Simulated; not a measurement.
# Li2AgSb, r2SCAN with spin-orbit coupling: a self-consistent calculation at fixed positions

Program: an electronic-structure code (development build), plane waves with its own PAW datasets. The cell is a known structure type with other elements put in, at an estimated volume. It was generated, and needn't be a real material.

## Input

Lengths are in Å, energies in eV and positions fractional. Keys for the starting density, mixing and convergence are left out.

```yaml
crystal:
  lattice:
    - [0.0, 3.319057, 3.319057]
    - [3.319057, 0.0, 3.319057]
    - [3.319057, 3.319057, 0.0]
  atoms:
    - { symbol: Li, position: [0.5, 0.5, 0.5] }
    - { symbol: Ag, position: [0.75, 0.75, 0.75] }
    - { symbol: Li, position: [0.25, 0.25, 0.25] }
    - { symbol: Sb, position: [0.0, 0.0, 0.0] }
kpoints:
  mp_grid: { grid: [5, 5, 5], shift: [0.0, 0.0, 0.0] }
magnetization:
  noncollinear: true
  spin_orbit: true
scf:
  occupations: { method: fermi_dirac, width: 0.0532 }
hamiltonian:
  pseudopotentials: { kind: paw_fr }
  xc: r2scan
basis:
  ecutwfc: 500
```

## Result

- Free energy: -14496.8317 eV per cell, -3624.2079 eV per atom (its zero depends on the PAW datasets)
- Energy extrapolated to zero smearing: -14496.8316 eV per cell
- Valence electrons: 40
- k-points at the start of the run: 10
- Spin: spinor wavefunctions, with every site's spin moment under 0.01 μB

Electrons near each atom are the smooth valence density's integral over a sphere (radii in Å: Li 1.40, Ag 1.40, Sb 1.40). The spheres may overlap, only waves up to 11 Å⁻¹ are summed, and the values aren't ionic charges.

| Atom | Electrons |
|---|---|
| Li 1 | 2.53 |
| Ag 2 | 18.09 |
| Li 3 | 2.63 |
| Sb 4 | 13.21 |

Long-wave Fourier components of the smooth valence density, as its integral over the cell times exp(-iG·r), in electrons:

| h k l | d, Å | Re | Im |
|---|---|---|---|
| 0 0 1 | 3.833 | 8.60 | 12.6 |
| 0 1 0 | 3.833 | 8.60 | 12.6 |
| 1 0 0 | 3.833 | 8.60 | 12.6 |
| 1 1 1 | 3.833 | 8.60 | -12.6 |
| 0 1 1 | 3.319 | -3.89 | 0.00 |
| 1 0 1 | 3.319 | -3.89 | 0.00 |
| 1 1 0 | 3.319 | -3.89 | 0.00 |
| 1 2 1 | 2.347 | 20.3 | 0.00 |
| 2 1 1 | 2.347 | 20.3 | 0.00 |
| 0 1 -1 | 2.347 | 20.3 | 0.00 |
| 1 0 -1 | 2.347 | 20.3 | 0.00 |
| 1 1 2 | 2.347 | 20.3 | 0.00 |
| 1 -1 0 | 2.347 | 20.3 | 0.00 |
| 0 1 2 | 2.002 | 4.30 | -6.86 |

This state isn't known to be the ground state.
